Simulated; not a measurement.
# Yb2Fe4, PBE +U: a self-consistent calculation at fixed positions

Program: an electronic-structure code (development build), plane waves with its own PAW datasets. The cell matches entry 1523019 of the Crystallography Open Database, at 0.964 times its volume per atom.

## Input

Lengths are in Å, energies in eV and positions fractional. Keys for the starting density, mixing and convergence are left out.

```yaml
crystal:
  lattice:
    - [0.0, 3.57114672, 3.57114672]
    - [3.57114672, 0.0, 3.57114672]
    - [3.57114672, 3.57114672, 0.0]
  atoms:
    - { symbol: Yb, position: [0.0, 0.0, 0.0], spin: 1.0 }
    - { symbol: Yb, position: [0.25, 0.25, 0.25], spin: 1.0 }
    - { symbol: Fe, position: [0.625, 0.625, 0.625], spin: 4.0 }
    - { symbol: Fe, position: [0.125, 0.625, 0.625], spin: 4.0 }
    - { symbol: Fe, position: [0.625, 0.625, 0.125], spin: 4.0 }
    - { symbol: Fe, position: [0.625, 0.125, 0.625], spin: 4.0 }
kpoints:
  mp_grid: { grid: [5, 5, 5], shift: [0.0, 0.0, 0.0] }
magnetization:
  spin_polarized: true
scf:
  occupations: { method: fermi_dirac }
hamiltonian:
  pseudopotentials: { kind: paw }
  xc: pbe
  hubbard:
    projectors: all-electron-ortho-atomic
    sites:
      - { species: Fe, l: d, u_eff: 2.93 }
      - { species: Yb, l: f, u_eff: 6.12 }
basis:
  ecutwfc: 420
```

## Result

- Free energy: -45501.4485 eV per cell, -7583.5748 eV per atom (its zero depends on the PAW datasets)
- Energy extrapolated to zero smearing: -45501.3739 eV per cell
- Valence electrons: 112
- k-points at the start of the run: 63 (the crystal's symmetry wasn't imposed)
- Spin: collinear
- Total spin moment of the cell: about 10.1 μB

Electrons near each atom are the smooth valence density's integral over a sphere (radii in Å: Yb 1.40, Fe 1.40). The spheres may overlap, only waves up to 11 Å⁻¹ are summed, and the values aren't ionic charges. The spin moments are the program's own, from other spheres that don't overlap.

| Atom | Electrons | Spin moment, μB |
|---|---|---|
| Yb 1 | 22.43 | -0.09 |
| Yb 2 | 22.43 | -0.09 |
| Fe 3 | 15.82 | 2.60 |
| Fe 4 | 15.82 | 2.60 |
| Fe 5 | 15.82 | 2.60 |
| Fe 6 | 15.82 | 2.60 |

Long-wave Fourier components of the smooth valence density, as its integral over the cell times exp(-iG·r), in electrons:

| h k l | d, Å | Re | Im |
|---|---|---|---|
| 0 0 1 | 4.124 | 0.53 | -0.53 |
| 0 1 0 | 4.124 | 0.53 | -0.53 |
| 1 0 0 | 4.124 | 0.53 | -0.53 |
| 1 1 1 | 4.124 | 0.53 | 0.53 |
| 0 1 -1 | 2.525 | 29.5 | 0.00 |
| 1 0 -1 | 2.525 | 29.5 | 0.00 |
| 1 1 2 | 2.525 | 29.5 | 0.00 |
| 1 2 1 | 2.525 | 29.5 | 0.00 |
| 1 -1 0 | 2.525 | 29.5 | 0.00 |
| 2 1 1 | 2.525 | 29.5 | 0.00 |
| 0 1 2 | 2.154 | 25.6 | 25.6 |
| 0 2 1 | 2.154 | 25.6 | 25.6 |
| 1 0 2 | 2.154 | 25.6 | 25.6 |
| 1 1 -1 | 2.154 | 25.6 | -25.6 |

This state isn't known to be the ground state.
